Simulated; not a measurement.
# CuCl2Ca2O2, r2SCAN: a self-consistent calculation at fixed positions

Program: an electronic-structure code (development build), plane waves with its own PAW datasets. The cell matches entry 1550295 of the Crystallography Open Database, at 1.046 times its volume per atom.

## Input

Lengths are in Å, energies in eV and positions fractional. Keys for the starting density, mixing and convergence are left out.

```yaml
crystal:
  lattice:
    - [0.0, 3.926379, 0.0]
    - [3.926379, 0.0, 0.0]
    - [1.96319, 1.96319, -7.629488]
  atoms:
    - { symbol: Cu, position: [0.5, 0.5, 0.0] }
    - { symbol: Cl, position: [0.31738, 0.31738, 0.36524] }
    - { symbol: Cl, position: [0.68262, 0.68262, 0.63476] }
    - { symbol: Ca, position: [0.10434, 0.10434, 0.79132] }
    - { symbol: Ca, position: [0.89566, 0.89566, 0.20868] }
    - { symbol: O, position: [0.5, 0.0, 0.0] }
    - { symbol: O, position: [0.0, 0.5, 0.0] }
kpoints:
  mp_grid: { grid: [5, 5, 3], shift: [0.0, 0.0, 0.0] }
magnetization:
  spin_polarized: false
scf:
  occupations: { method: fermi_dirac }
  lower_state_search: "off"
hamiltonian:
  pseudopotentials: { kind: paw }
  xc: r2scan
basis:
  ecutwfc: 500
```

## Result

- Free energy: -13589.7897 eV per cell, -1941.3985 eV per atom (its zero depends on the PAW datasets)
- Energy extrapolated to zero smearing: -13589.7804 eV per cell
- Valence electrons: 65
- k-points at the start of the run: 24
- Spin: not polarised

Electrons near each atom are the smooth valence density's integral over a sphere (radii in Å: Cu 1.40, Cl 1.28, Ca 1.40, O 0.95). The spheres may overlap, only waves up to 11 Å⁻¹ are summed, and the values aren't ionic charges.

| Atom | Electrons |
|---|---|
| Cu 1 | 19.06 |
| Cl 2 | 6.25 |
| Cl 3 | 6.25 |
| Ca 4 | 8.39 |
| Ca 5 | 8.39 |
| O 6 | 5.70 |
| O 7 | 5.70 |

Long-wave Fourier components of the smooth valence density, as its integral over the cell times exp(-iG·r), in electrons:

| h k l | d, Å | Re | Im |
|---|---|---|---|
| 0 0 1 | 7.630 | 25.8 | 0.00 |
| 0 0 2 | 3.815 | 13.5 | 0.00 |
| 0 1 0 | 3.803 | -9.12 | 0.00 |
| 0 1 1 | 3.803 | -9.12 | 0.00 |
| 1 0 0 | 3.803 | -9.12 | 0.00 |
| 1 0 1 | 3.803 | -9.12 | 0.00 |
| 0 1 2 | 3.108 | -11.9 | 0.00 |
| 0 1 -1 | 3.108 | -11.9 | 0.00 |
| 1 0 2 | 3.108 | -11.9 | 0.00 |
| 1 0 -1 | 3.108 | -11.9 | 0.00 |
| 1 1 1 | 2.776 | 22.1 | 0.00 |
| 1 -1 0 | 2.776 | 22.1 | 0.00 |
| 1 1 0 | 2.609 | 4.22 | 0.00 |
| 1 1 2 | 2.609 | 4.22 | 0.00 |

This state isn't known to be the ground state.
